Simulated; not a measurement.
# Yb2In10Co2, a composed functional: a self-consistent calculation at fixed positions

Program: an electronic-structure code (development build), plane waves with its own PAW datasets. The cell is strained, with displaced atoms. It was generated, and needn't be a real material.

## Input

Lengths are in Å, energies in eV and positions fractional. Keys for the starting density, mixing and convergence are left out.

```yaml
crystal:
  lattice:
    - [9.12991, -0.011158, -0.014279]
    - [-0.005579, 4.582646, -0.006476]
    - [-0.01164, -0.010559, 7.445829]
  atoms:
    - { symbol: Yb, position: [0.001407, 0.987448, 0.030264] }
    - { symbol: Yb, position: [0.508256, 0.924676, 0.033141] }
    - { symbol: In, position: [0.244497, 0.481217, 0.003539] }
    - { symbol: In, position: [0.744797, 0.559062, 0.995824] }
    - { symbol: In, position: [0.234675, 0.01835, 0.291419] }
    - { symbol: In, position: [0.753555, 0.985883, 0.338716] }
    - { symbol: In, position: [0.032203, 0.476963, 0.292464] }
    - { symbol: In, position: [0.482639, 0.495471, 0.329695] }
    - { symbol: In, position: [0.240308, 0.934717, 0.693441] }
    - { symbol: In, position: [0.750717, 0.015045, 0.697759] }
    - { symbol: In, position: [0.985907, 0.570518, 0.678862] }
    - { symbol: In, position: [0.537844, 0.51023, 0.684788] }
    - { symbol: Co, position: [0.953997, 0.006868, 0.501364] }
    - { symbol: Co, position: [0.503688, 0.986682, 0.517357] }
kpoints:
  mp_grid: { grid: [2, 4, 3], shift: [0.0, 0.0, 0.0] }
magnetization:
  spin_polarized: false
scf:
  occupations: { method: fermi_dirac, width: 0.0463 }
  lower_state_search: standard
hamiltonian:
  pseudopotentials: { kind: paw }
  xc: { exchange: r2scan, correlation: pbe }
basis:
  ecutwfc: 500
```

## Result

- Free energy: -93983.6417 eV per cell, -6713.1173 eV per atom (its zero depends on the PAW datasets)
- Energy extrapolated to zero smearing: -93983.6188 eV per cell
- Valence electrons: 212
- k-points at the start of the run: 14
- Spin: not polarised

Electrons near each atom are the smooth valence density's integral over a sphere (radii in Å: Yb 1.40, In 1.40, Co 1.39). The spheres may overlap, only waves up to 11 Å⁻¹ are summed, and the values aren't ionic charges.

| Atom | Electrons |
|---|---|
| Yb 1 | 22.13 |
| Yb 2 | 22.10 |
| In 3 | 11.51 |
| In 4 | 11.55 |
| In 5 | 11.56 |
| In 6 | 11.75 |
| In 7 | 11.57 |
| In 8 | 11.55 |
| In 9 | 11.42 |
| In 10 | 11.71 |
| In 11 | 11.56 |
| In 12 | 11.59 |
| Co 13 | 17.04 |
| Co 14 | 16.70 |

Long-wave Fourier components of the smooth valence density, as its integral over the cell times exp(-iG·r), in electrons:

| h k l | d, Å | Re | Im |
|---|---|---|---|
| 1 0 0 | 9.130 | 1.72 | 6.32 |
| 0 0 1 | 7.446 | -0.67 | -6.35 |
| 1 0 -1 | 5.779 | 10.1 | -4.45 |
| 1 0 1 | 5.761 | -6.21 | -9.46 |
| 0 1 0 | 4.583 | 48.2 | 19.7 |
| 2 0 0 | 4.565 | 45.0 | -3.44 |
| 1 -1 0 | 4.100 | 7.02 | 13.2 |
| 1 1 0 | 4.092 | 1.14 | -0.15 |
| 0 1 -1 | 3.908 | -3.75 | 13.4 |
| 0 1 1 | 3.898 | -17.1 | 4.49 |
| 2 0 -1 | 3.897 | -7.96 | -2.18 |
| 2 0 1 | 3.886 | -8.35 | -16.0 |
| 0 0 2 | 3.723 | 29.7 | -17.8 |
| 1 -1 1 | 3.593 | 14.5 | -5.16 |

This state isn't known to be the ground state.
